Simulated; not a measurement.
# CrF6Mg, r2SCAN: a self-consistent calculation at fixed positions

Program: an electronic-structure code (development build), plane waves with its own PAW datasets. The cell is a slab in vacuum. It was generated, and needn't be a real material.

## Input

Lengths are in Å, energies in eV and positions fractional. Keys for the starting density, mixing and convergence are left out.

```yaml
crystal:
  lattice:
    - [5.192428, 0.0, 0.0]
    - [-2.61741, 4.718053, 0.0]
    - [0.0, 0.0, 12.965502]
  atoms:
    - { symbol: Cr, position: [0.133504, 0.877038, 0.136834] }
    - { symbol: F, position: [0.855303, 0.508995, 0.207982] }
    - { symbol: F, position: [0.368001, 0.682235, 0.093867] }
    - { symbol: F, position: [0.894354, 0.72343, 0.030757] }
    - { symbol: F, position: [0.441154, 0.201509, 0.054822] }
    - { symbol: F, position: [0.960888, 0.061123, 0.193967] }
    - { symbol: F, position: [0.366085, 0.992073, 0.248474] }
    - { symbol: Mg, position: [0.804331, 0.181472, 0.300534] }
kpoints:
  mp_grid: { grid: [4, 4, 1], shift: [0.0, 0.5, 0.0] }
magnetization:
  spin_polarized: true
scf:
  occupations: { method: gaussian, width: 0.1481 }
hamiltonian:
  pseudopotentials: { kind: paw }
  xc: r2scan
basis:
  ecutwfc: 500
```

## Result

- Free energy: -10168.7451 eV per cell, -1271.0931 eV per atom (its zero depends on the PAW datasets)
- Energy extrapolated to zero smearing: -10168.7305 eV per cell
- Valence electrons: 66
- k-points at the start of the run: 8
- Spin: collinear
- Total spin moment of the cell: about 2.0 μB

Electrons near each atom are the smooth valence density's integral over a sphere (radii in Å: Cr 1.40, F 0.96, Mg 1.40). The spheres may overlap, only waves up to 11 Å⁻¹ are summed, and the values aren't ionic charges. The spin moments are the program's own, from other spheres that don't overlap.

| Atom | Electrons | Spin moment, μB |
|---|---|---|
| Cr 1 | 14.55 | 1.64 |
| F 2 | 6.71 | 0.01 |
| F 3 | 6.60 | -0.11 |
| F 4 | 6.65 | -0.06 |
| F 5 | 6.60 | -0.05 |
| F 6 | 6.81 | 0.01 |
| F 7 | 6.79 | 0.01 |
| Mg 8 | 9.07 | 0.01 |

Long-wave Fourier components of the smooth valence density, as its integral over the cell times exp(-iG·r), in electrons:

| h k l | d, Å | Re | Im |
|---|---|---|---|
| 0 0 1 | 12.966 | 29.7 | -46.9 |
| 0 0 2 | 6.483 | -12.6 | -28.1 |
| 0 1 0 | 4.718 | 15.5 | 4.80 |
| 1 -1 0 | 4.558 | -8.29 | -17.7 |
| 1 0 0 | 4.540 | 10.5 | -2.06 |
| 0 1 1 | 4.434 | 2.86 | -2.14 |
| 0 1 -1 | 4.434 | 3.35 | 25.3 |
| 0 0 3 | 4.322 | -5.75 | -2.01 |
| 1 -1 1 | 4.300 | -5.60 | -5.68 |
| 1 -1 -1 | 4.300 | 12.5 | -24.8 |
| 1 0 1 | 4.285 | 2.56 | -17.7 |
| 1 0 -1 | 4.285 | 2.81 | 1.83 |
| 0 1 2 | 3.815 | 4.27 | 4.26 |
| 0 1 -2 | 3.815 | -22.6 | 13.3 |

This state isn't known to be the ground state.
